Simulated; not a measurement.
# Rh3Hf, r2SCAN: a self-consistent calculation at fixed positions

Program: an electronic-structure code (development build), plane waves with its own PAW datasets. The cell matches entry 1537856 of the Crystallography Open Database, at 0.981 times its volume per atom.

## Input

Lengths are in Å, energies in eV and positions fractional. Keys for the starting density, mixing and convergence are left out.

```yaml
crystal:
  lattice:
    - [3.885474, 0.0, 0.0]
    - [0.0, 3.885474, 0.0]
    - [0.0, 0.0, 3.885474]
  atoms:
    - { symbol: Rh, position: [0.0, 0.5, 0.5] }
    - { symbol: Rh, position: [0.5, 0.0, 0.5] }
    - { symbol: Rh, position: [0.5, 0.5, 0.0] }
    - { symbol: Hf, position: [0.0, 0.0, 0.0] }
kpoints:
  mp_grid: { grid: [5, 5, 5], shift: [0.0, 0.0, 0.0] }
magnetization:
  spin_polarized: false
scf:
  occupations: { method: fermi_dirac }
  lower_state_search: "off"
hamiltonian:
  pseudopotentials: { kind: paw }
  xc: r2scan
basis:
  ecutwfc: 500
```

## Result

- Free energy: -34982.0407 eV per cell, -8745.5102 eV per atom (its zero depends on the PAW datasets)
- Energy extrapolated to zero smearing: -34981.9890 eV per cell
- Valence electrons: 77
- k-points at the start of the run: 10
- Spin: not polarised

Electrons near each atom are the smooth valence density's integral over a sphere (radii in Å: Rh 1.40, Hf 1.40). The spheres may overlap, only waves up to 11 Å⁻¹ are summed, and the values aren't ionic charges.

| Atom | Electrons |
|---|---|
| Rh 1 | 16.52 |
| Rh 2 | 16.52 |
| Rh 3 | 16.52 |
| Hf 4 | 24.25 |

Long-wave Fourier components of the smooth valence density, as its integral over the cell times exp(-iG·r), in electrons:

| h k l | d, Å | Re | Im |
|---|---|---|---|
| 0 0 1 | 3.885 | 7.28 | 0.00 |
| 0 1 0 | 3.885 | 7.28 | 0.00 |
| 1 0 0 | 3.885 | 7.28 | 0.00 |
| 0 1 1 | 2.747 | 6.45 | 0.00 |
| 0 1 -1 | 2.747 | 6.45 | 0.00 |
| 1 0 1 | 2.747 | 6.45 | 0.00 |
| 1 0 -1 | 2.747 | 6.45 | 0.00 |
| 1 1 0 | 2.747 | 6.45 | 0.00 |
| 1 -1 0 | 2.747 | 6.45 | 0.00 |
| 1 1 1 | 2.243 | 37.2 | 0.00 |
| 1 1 -1 | 2.243 | 37.2 | 0.00 |
| 1 -1 1 | 2.243 | 37.2 | 0.00 |
| 1 -1 -1 | 2.243 | 37.2 | 0.00 |
| 0 0 2 | 1.943 | 30.7 | 0.00 |

This state isn't known to be the ground state.
